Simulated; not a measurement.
# SnF2C2H4, PBE: a self-consistent calculation at fixed positions

Program: an electronic-structure code (development build), plane waves with its own PAW datasets. The cell is a known structure type with other elements put in, at an estimated volume. It was generated, and needn't be a real material.

## Input

Lengths are in Å, energies in eV and positions fractional. Keys for the starting density, mixing and convergence are left out.

```yaml
crystal:
  lattice:
    - [0.0, 3.257205, 0.0]
    - [5.360494, -1.628603, 0.0]
    - [1.368722, 0.0, -4.865163]
  atoms:
    - { symbol: Sn, position: [0.0, 0.0, 0.0] }
    - { symbol: F, position: [0.8812, 0.7624, 0.7537] }
    - { symbol: F, position: [0.1188, 0.2376, 0.2463] }
    - { symbol: C, position: [0.6067, 0.2134, 0.7706] }
    - { symbol: C, position: [0.3933, 0.7866, 0.2294] }
    - { symbol: H, position: [0.61, 0.22, 0.566] }
    - { symbol: H, position: [0.39, 0.78, 0.434] }
    - { symbol: H, position: [0.701, 0.402, 0.7762] }
    - { symbol: H, position: [0.299, 0.598, 0.2238] }
kpoints:
  mp_grid: { grid: [6, 4, 4], shift: [0.5, 0.0, 0.5] }
magnetization:
  spin_polarized: false
scf:
  occupations: { method: fermi_dirac }
  lower_state_search: "off"
hamiltonian:
  pseudopotentials: { kind: paw }
  xc: pbe
basis:
  ecutwfc: 420
```

## Result

- Free energy: -8202.1775 eV per cell, -911.3531 eV per atom (its zero depends on the PAW datasets)
- Energy extrapolated to zero smearing: -8202.1410 eV per cell
- Valence electrons: 40
- k-points at the start of the run: 48
- Spin: not polarised

Electrons near each atom are the smooth valence density's integral over a sphere (radii in Å: Sn 1.40, F 0.96, C 1.06, H 0.66). The spheres may overlap, only waves up to 11 Å⁻¹ are summed, and the values aren't ionic charges.

| Atom | Electrons |
|---|---|
| Sn 1 | 12.89 |
| F 2 | 6.72 |
| F 3 | 6.72 |
| C 4 | 4.31 |
| C 5 | 4.31 |
| H 6 | 0.94 |
| H 7 | 0.94 |
| H 8 | 0.95 |
| H 9 | 0.95 |

Long-wave Fourier components of the smooth valence density, as its integral over the cell times exp(-iG·r), in electrons:

| h k l | d, Å | Re | Im |
|---|---|---|---|
| 0 1 0 | 5.160 | 12.7 | 0.00 |
| 0 0 1 | 4.865 | 10.8 | 0.00 |
| 0 1 1 | 4.144 | 4.64 | 0.00 |
| 0 1 -1 | 3.141 | 13.2 | 0.00 |
| 1 0 0 | 3.106 | 11.2 | 0.00 |
| 1 -1 0 | 3.106 | 11.2 | 0.00 |
| 1 0 1 | 2.721 | -3.22 | 0.00 |
| 1 -1 -1 | 2.721 | -3.22 | 0.00 |
| 0 2 1 | 2.588 | 6.81 | 0.00 |
| 0 2 0 | 2.580 | -7.10 | 0.00 |
| 1 0 -1 | 2.526 | 17.8 | 0.00 |
| 1 -1 1 | 2.526 | 17.8 | 0.00 |
| 0 1 2 | 2.474 | 6.11 | 0.00 |
| 0 0 2 | 2.433 | -6.72 | 0.00 |

This state isn't known to be the ground state.
